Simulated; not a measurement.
# O2Br3Sr7, a composed functional: a self-consistent calculation at fixed positions

Program: an electronic-structure code (development build), plane waves with its own PAW datasets. The cell is a known structure type with other elements put in, at an estimated volume. It was generated, and needn't be a real material.

## Input

Lengths are in Å, energies in eV and positions fractional. Keys for the starting density, mixing and convergence are left out.

```yaml
crystal:
  lattice:
    - [0.0, 4.882723, 0.0]
    - [4.882723, 0.0, 0.0]
    - [2.441361, 2.441361, -13.075048]
  atoms:
    - { symbol: O, position: [0.0933, 0.0933, 0.8134] }
    - { symbol: O, position: [0.9067, 0.9067, 0.1866] }
    - { symbol: Br, position: [0.3134, 0.3134, 0.3732] }
    - { symbol: Br, position: [0.6866, 0.6866, 0.6268] }
    - { symbol: Sr, position: [0.5933, 0.0933, 0.8134] }
    - { symbol: Sr, position: [0.0933, 0.5933, 0.8134] }
    - { symbol: Sr, position: [0.4067, 0.9067, 0.1866] }
    - { symbol: Sr, position: [0.9067, 0.4067, 0.1866] }
    - { symbol: Sr, position: [0.0, 0.0, 0.0] }
    - { symbol: Br, position: [0.5, 0.5, 0.0] }
    - { symbol: Sr, position: [0.1865, 0.1865, 0.627] }
    - { symbol: Sr, position: [0.8135, 0.8135, 0.373] }
kpoints:
  mp_grid: { grid: [4, 4, 2], shift: [0.5, 0.5, 0.5] }
magnetization:
  spin_polarized: false
scf:
  occupations: { method: fermi_dirac, width: 0.0129 }
  lower_state_search: "off"
hamiltonian:
  pseudopotentials: { kind: paw }
  xc: { exchange: r2scan, correlation: pbesol }
basis:
  ecutwfc: 500
```

## Result

- Free energy: -34478.4811 eV per cell, -2873.2068 eV per atom (its zero depends on the PAW datasets)
- Energy extrapolated to zero smearing: -34478.4738 eV per cell
- Valence electrons: 103
- k-points at the start of the run: 10
- Spin: not polarised

Electrons near each atom are the smooth valence density's integral over a sphere (radii in Å: O 0.95, Br 1.40, Sr 1.40). The spheres may overlap, only waves up to 11 Å⁻¹ are summed, and the values aren't ionic charges.

| Atom | Electrons |
|---|---|
| O 1 | 5.77 |
| O 2 | 5.77 |
| Br 3 | 6.11 |
| Br 4 | 6.11 |
| Sr 5 | 8.24 |
| Sr 6 | 8.24 |
| Sr 7 | 8.24 |
| Sr 8 | 8.24 |
| Sr 9 | 8.21 |
| Br 10 | 6.10 |
| Sr 11 | 8.10 |
| Sr 12 | 8.10 |

Long-wave Fourier components of the smooth valence density, as its integral over the cell times exp(-iG·r), in electrons:

| h k l | d, Å | Re | Im |
|---|---|---|---|
| 0 0 1 | 13.075 | 12.9 | 0.00 |
| 0 0 2 | 6.537 | -17.5 | 0.00 |
| 0 1 0 | 4.800 | 12.6 | 0.00 |
| 0 1 1 | 4.800 | 12.6 | 0.00 |
| 1 0 0 | 4.800 | 12.6 | 0.00 |
| 1 0 1 | 4.800 | 12.6 | 0.00 |
| 0 0 3 | 4.358 | -7.19 | 0.00 |
| 0 1 2 | 4.260 | -3.54 | 0.00 |
| 0 1 -1 | 4.260 | -3.54 | 0.00 |
| 1 0 2 | 4.260 | -3.54 | 0.00 |
| 1 0 -1 | 4.260 | -3.54 | 0.00 |
| 0 1 3 | 3.569 | -4.75 | 0.00 |
| 1 0 3 | 3.569 | -4.75 | 0.00 |
| 0 1 -2 | 3.569 | -4.75 | 0.00 |

This state isn't known to be the ground state.
